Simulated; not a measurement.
# Tl3Y3Mg3, ωPBEh: a self-consistent calculation at fixed positions

Program: an electronic-structure code (development build), plane waves with its own PAW datasets. The cell is strained, with displaced atoms. It was generated, and needn't be a real material.

## Input

Lengths are in Å, energies in eV and positions fractional. Keys for the starting density, mixing and convergence are left out.

```yaml
crystal:
  lattice:
    - [3.773224, 6.143107, 0.141814]
    - [-3.79193, 6.153907, -0.107294]
    - [0.152634, 0.012212, 4.604518]
  atoms:
    - { symbol: Tl, position: [0.316503, 0.370744, 0.526799] }
    - { symbol: Tl, position: [0.666073, 0.638071, 0.521761] }
    - { symbol: "Y", position: [0.599001, 0.425683, 0.036206] }
    - { symbol: "Y", position: [0.415057, 0.021828, 0.993174] }
    - { symbol: "Y", position: [0.00537, 0.546051, 0.007825] }
    - { symbol: Tl, position: [0.032706, 0.983672, 0.021221] }
    - { symbol: Mg, position: [0.221327, 0.784109, 0.552452] }
    - { symbol: Mg, position: [0.789192, 0.998798, 0.523487] }
    - { symbol: Mg, position: [0.990946, 0.261866, 0.491753] }
kpoints:
  mp_grid: { grid: [2, 2, 2], shift: [0, 0, 0] }
magnetization:
  spin_polarized: false
scf:
  occupations: { method: fermi_dirac }
hamiltonian:
  pseudopotentials: { kind: paw }
  xc: wpbeh
basis:
  ecutwfc: 420
```

## Result

The hybrid ran on the mesh above. Its free energy and density were then corrected to a 3×3×4 mesh, by adding the change that a PBE run showed between the two meshes.

- Free energy: -51632.6838 eV per cell, -5736.9649 eV per atom (its zero depends on the PAW datasets)
- Valence electrons: 102
- k-points at the start of the run: 8
- Spin: not polarised

Electrons near each atom are the smooth valence density's integral over a sphere (radii in Å: Tl 1.40, Y 1.40, Mg 1.40). The spheres may overlap, only waves up to 11 Å⁻¹ are summed, and the values aren't ionic charges.

| Atom | Electrons |
|---|---|
| Tl 1 | 11.58 |
| Tl 2 | 11.61 |
| Y 3 | 8.85 |
| Y 4 | 8.78 |
| Y 5 | 8.86 |
| Tl 6 | 11.62 |
| Mg 7 | 9.16 |
| Mg 8 | 8.98 |
| Mg 9 | 9.17 |

Long-wave Fourier components of the smooth valence density, as the integral over the cell of the density times exp(-iG·r), in electrons:

| h k l | d, Å | Re | Im |
|---|---|---|---|
| 0 1 0 | 6.445 | -1.38 | -1.29 |
| 1 0 0 | 6.426 | 7.53 | -2.09 |
| 1 1 0 | 6.148 | 6.10 | -3.89 |
| 0 0 1 | 4.597 | -11.5 | 3.43 |
| 1 0 1 | 3.848 | 3.43 | -3.21 |
| 0 1 -1 | 3.841 | 8.93 | -1.65 |
| 1 -1 0 | 3.776 | 10.2 | -0.51 |
| 1 1 1 | 3.692 | -2.26 | -2.20 |
| 1 1 -1 | 3.672 | 1.29 | -0.88 |
| 0 1 1 | 3.651 | 2.22 | -0.09 |
| 1 0 -1 | 3.639 | -1.81 | -0.53 |
| 1 2 0 | 3.607 | 13.0 | 8.45 |
| 2 1 0 | 3.598 | 12.4 | -1.24 |
| 0 2 0 | 3.223 | 12.5 | 5.82 |

This state isn't known to be the ground state.
